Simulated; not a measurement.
# MnF6Cs2Tl, a composed functional: a self-consistent calculation at fixed positions

Program: an electronic-structure code (development build), plane waves with its own PAW datasets. The cell is a known structure type with other elements put in, at an estimated volume. It was generated, and needn't be a real material.

## Input

Lengths are in Å, energies in eV and positions fractional. Keys for the starting density, mixing and convergence are left out.

```yaml
crystal:
  lattice:
    - [0.0, 4.59193, 4.59193]
    - [4.59193, 0.0, 4.59193]
    - [4.59193, 4.59193, 0.0]
  atoms:
    - { symbol: Mn, position: [0.0, 0.0, 0.0] }
    - { symbol: F, position: [0.79, 0.21, 0.21] }
    - { symbol: F, position: [0.21, 0.79, 0.21] }
    - { symbol: F, position: [0.21, 0.79, 0.79] }
    - { symbol: F, position: [0.79, 0.21, 0.79] }
    - { symbol: F, position: [0.21, 0.21, 0.79] }
    - { symbol: F, position: [0.79, 0.79, 0.21] }
    - { symbol: Cs, position: [0.25, 0.25, 0.25] }
    - { symbol: Cs, position: [0.75, 0.75, 0.75] }
    - { symbol: Tl, position: [0.5, 0.5, 0.5] }
kpoints:
  mp_grid: { grid: [4, 4, 4], shift: [0.0, 0.0, 0.0] }
magnetization:
  spin_polarized: false
scf:
  occupations: { method: tetrahedron }
  lower_state_search: "off"
hamiltonian:
  pseudopotentials: { kind: paw }
  xc: { exchange: { rpbe: 0.38, b88: 0.62 }, correlation: pbe }
basis:
  ecutwfc: 420
```

## Result

- Free energy: -31625.3798 eV per cell, -3162.5380 eV per atom (its zero depends on the PAW datasets)
- Valence electrons: 88
- k-points at the start of the run: 8
- Spin: not polarised

Electrons near each atom are the smooth valence density's integral over a sphere (radii in Å: Mn 1.40, F 0.96, Cs 1.40, Tl 1.40). The spheres may overlap, only waves up to 11 Å⁻¹ are summed, and the values aren't ionic charges.

| Atom | Electrons |
|---|---|
| Mn 1 | 15.29 |
| F 2 | 6.70 |
| F 3 | 6.70 |
| F 4 | 6.70 |
| F 5 | 6.70 |
| F 6 | 6.70 |
| F 7 | 6.70 |
| Cs 8 | 6.71 |
| Cs 9 | 6.71 |
| Tl 10 | 11.16 |

Long-wave Fourier components of the smooth valence density, as its integral over the cell times exp(-iG·r), in electrons:

| h k l | d, Å | Re | Im |
|---|---|---|---|
| 0 0 1 | 5.302 | 12.5 | 0.00 |
| 0 1 0 | 5.302 | 12.5 | 0.00 |
| 1 0 0 | 5.302 | 12.5 | 0.00 |
| 1 1 1 | 5.302 | 12.5 | 0.00 |
| 0 1 1 | 4.592 | 25.5 | 0.00 |
| 1 0 1 | 4.592 | 25.5 | 0.00 |
| 1 1 0 | 4.592 | 25.5 | 0.00 |
| 0 1 -1 | 3.247 | 16.5 | 0.00 |
| 1 0 -1 | 3.247 | 16.5 | 0.00 |
| 1 1 2 | 3.247 | 16.5 | 0.00 |
| 1 2 1 | 3.247 | 16.5 | 0.00 |
| 1 -1 0 | 3.247 | 16.5 | 0.00 |
| 2 1 1 | 3.247 | 16.5 | 0.00 |
| 0 1 2 | 2.769 | 1.38 | 0.00 |

This state isn't known to be the ground state.
